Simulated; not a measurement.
# Mn2Ca2Ge2, a composed functional: a self-consistent calculation at fixed positions

Program: an electronic-structure code (development build), plane waves with its own PAW datasets. The cell is a known structure type with other elements put in, at an estimated volume. It was generated, and needn't be a real material.

## Input

Lengths are in Å, energies in eV and positions fractional. Keys for the starting density, mixing and convergence are left out.

```yaml
crystal:
  lattice:
    - [4.22603, 0.0, 0.0]
    - [0.0, 4.22603, 0.0]
    - [0.0, 0.0, 7.222669]
  atoms:
    - { symbol: Mn, position: [0.0, 0.0, 0.0] }
    - { symbol: Mn, position: [0.5, 0.5, 0.0] }
    - { symbol: Ca, position: [0.5, 0.0, 0.6665] }
    - { symbol: Ca, position: [0.0, 0.5, 0.3335] }
    - { symbol: Ge, position: [0.5, 0.0, 0.2056] }
    - { symbol: Ge, position: [0.0, 0.5, 0.7944] }
kpoints:
  mp_grid: { grid: [3, 3, 2], shift: [0, 0, 0] }
magnetization:
  spin_polarized: false
scf:
  occupations: { method: fermi_dirac }
hamiltonian:
  pseudopotentials: { kind: paw }
  xc:
    exchange: pbe
    correlation: pbe
    exx: { coeff: 0.227, omega: 0.153 }
basis:
  ecutwfc: 420
```

## Result

The hybrid ran on the mesh above. Its free energy and density were then corrected to a 4×4×3 mesh, by adding the change that a PBE run showed between the two meshes.

- Free energy: -20019.8009 eV per cell, -3336.6335 eV per atom (its zero depends on the PAW datasets)
- Valence electrons: 78
- k-points at the start of the run: 6
- Spin: not polarised

Electrons near each atom are the smooth valence density's integral over a sphere (radii in Å: Mn 1.40, Ca 1.40, Ge 1.40). The spheres may overlap, only waves up to 11 Å⁻¹ are summed, and the values aren't ionic charges.

| Atom | Electrons |
|---|---|
| Mn 1 | 14.42 |
| Mn 2 | 14.42 |
| Ca 3 | 8.43 |
| Ca 4 | 8.43 |
| Ge 5 | 13.11 |
| Ge 6 | 13.11 |

Long-wave Fourier components of the smooth valence density, as its integral over the cell times exp(-iG·r), in electrons:

| h k l | d, Å | Re | Im |
|---|---|---|---|
| 0 0 1 | 7.223 | 26.5 | 0.00 |
| 0 1 1 | 3.647 | 0.00 | -9.51 |
| 0 1 -1 | 3.647 | 0.00 | 9.51 |
| 1 0 1 | 3.647 | 0.00 | 9.51 |
| 1 0 -1 | 3.647 | 0.00 | -9.51 |
| 0 0 2 | 3.611 | -1.65 | 0.00 |
| 1 1 0 | 2.988 | -9.88 | 0.00 |
| 1 -1 0 | 2.988 | -9.88 | 0.00 |
| 1 1 1 | 2.761 | 19.9 | 0.00 |
| 1 1 -1 | 2.761 | 19.9 | 0.00 |
| 1 -1 1 | 2.761 | 19.9 | 0.00 |
| 1 -1 -1 | 2.761 | 19.9 | 0.00 |
| 0 1 2 | 2.745 | 0.00 | -18.5 |
| 0 1 -2 | 2.745 | 0.00 | 18.5 |

This state isn't known to be the ground state.
